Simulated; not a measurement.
# Cu4O2Cl4, PBE +U: a self-consistent calculation at fixed positions

Program: an electronic-structure code (development build), plane waves with its own PAW datasets. The cell is strained, with displaced atoms. It was generated, and needn't be a real material.

## Input

Lengths are in Å, energies in eV and positions fractional. Keys for the starting density, mixing and convergence are left out.

```yaml
crystal:
  lattice:
    - [0.014654, 4.807019, 3.774443]
    - [-0.010004, -4.764496, 3.71972]
    - [4.889367, -0.008809, -3.74406]
  atoms:
    - { symbol: Cu, position: [0.026143, 0.012393, 0.01127], spin: 1.0 }
    - { symbol: Cu, position: [0.487219, 0.984589, 0.491002], spin: -1.0 }
    - { symbol: Cu, position: [0.530055, 0.996839, 0.044919], spin: 1.0 }
    - { symbol: Cu, position: [0.495545, 0.492124, 0.488486], spin: -1.0 }
    - { symbol: O, position: [0.363042, 0.144178, 0.231501] }
    - { symbol: O, position: [0.636467, 0.867373, 0.724807] }
    - { symbol: Cl, position: [0.08708, 0.821648, 0.682692] }
    - { symbol: Cl, position: [0.709064, 0.454064, 0.834999] }
    - { symbol: Cl, position: [0.888012, 0.118992, 0.333523] }
    - { symbol: Cl, position: [0.329572, 0.572011, 0.143423] }
kpoints:
  mp_grid: { grid: [4, 4, 4], shift: [0.0, 0.0, 0.5] }
magnetization:
  spin_polarized: true
scf:
  occupations: { method: fermi_dirac }
hamiltonian:
  pseudopotentials: { kind: paw }
  xc: pbe
  hubbard:
    projectors: atomic
    sites:
      - { species: Cu, l: d, u_eff: 2.47 }
      - { species: O, l: p, u_eff: 3.01 }
basis:
  ecutwfc: 420
```

## Result

- Free energy: -31949.1644 eV per cell, -3194.9164 eV per atom (its zero depends on the PAW datasets)
- Energy extrapolated to zero smearing: -31949.1282 eV per cell
- Valence electrons: 116
- k-points at the start of the run: 32
- Spin: collinear
- Total spin moment of the cell: about 0.0 μB

Electrons near each atom are the smooth valence density's integral over a sphere (radii in Å: Cu 1.40, O 0.95, Cl 1.28). The spheres may overlap, only waves up to 11 Å⁻¹ are summed, and the values aren't ionic charges. The spin moments are the program's own, from other spheres that don't overlap.

| Atom | Electrons | Spin moment, μB |
|---|---|---|
| Cu 1 | 19.20 | 0.41 |
| Cu 2 | 18.66 | -0.43 |
| Cu 3 | 19.00 | 0.40 |
| Cu 4 | 19.18 | -0.40 |
| O 5 | 5.80 | 0.04 |
| O 6 | 5.66 | -0.04 |
| Cl 7 | 6.26 | 0.13 |
| Cl 8 | 6.24 | -0.12 |
| Cl 9 | 6.44 | 0.09 |
| Cl 10 | 6.24 | -0.13 |

Long-wave Fourier components of the smooth valence density, as its integral over the cell times exp(-iG·r), in electrons:

| h k l | d, Å | Re | Im |
|---|---|---|---|
| 1 0 0 | 5.082 | -36.1 | -0.17 |
| 1 0 -1 | 5.064 | 38.5 | -7.09 |
| 0 1 -1 | 5.037 | 36.9 | 4.93 |
| 0 1 0 | 5.027 | 37.0 | 1.63 |
| 0 0 1 | 4.892 | 0.33 | -7.37 |
| 1 -1 0 | 4.785 | 2.17 | 2.00 |
| 1 1 -1 | 3.747 | -3.44 | -2.59 |
| 1 -1 1 | 3.429 | 6.33 | 2.01 |
| 1 -1 -1 | 3.412 | -4.56 | -0.86 |
| 1 1 0 | 2.976 | 2.01 | -1.36 |
| 1 1 -2 | 2.973 | -1.76 | -11.5 |
| 2 0 -1 | 2.967 | -22.1 | -4.58 |
| 0 2 -1 | 2.934 | 20.3 | 0.30 |
| 1 0 1 | 2.863 | 17.6 | 5.99 |

This state isn't known to be the ground state.
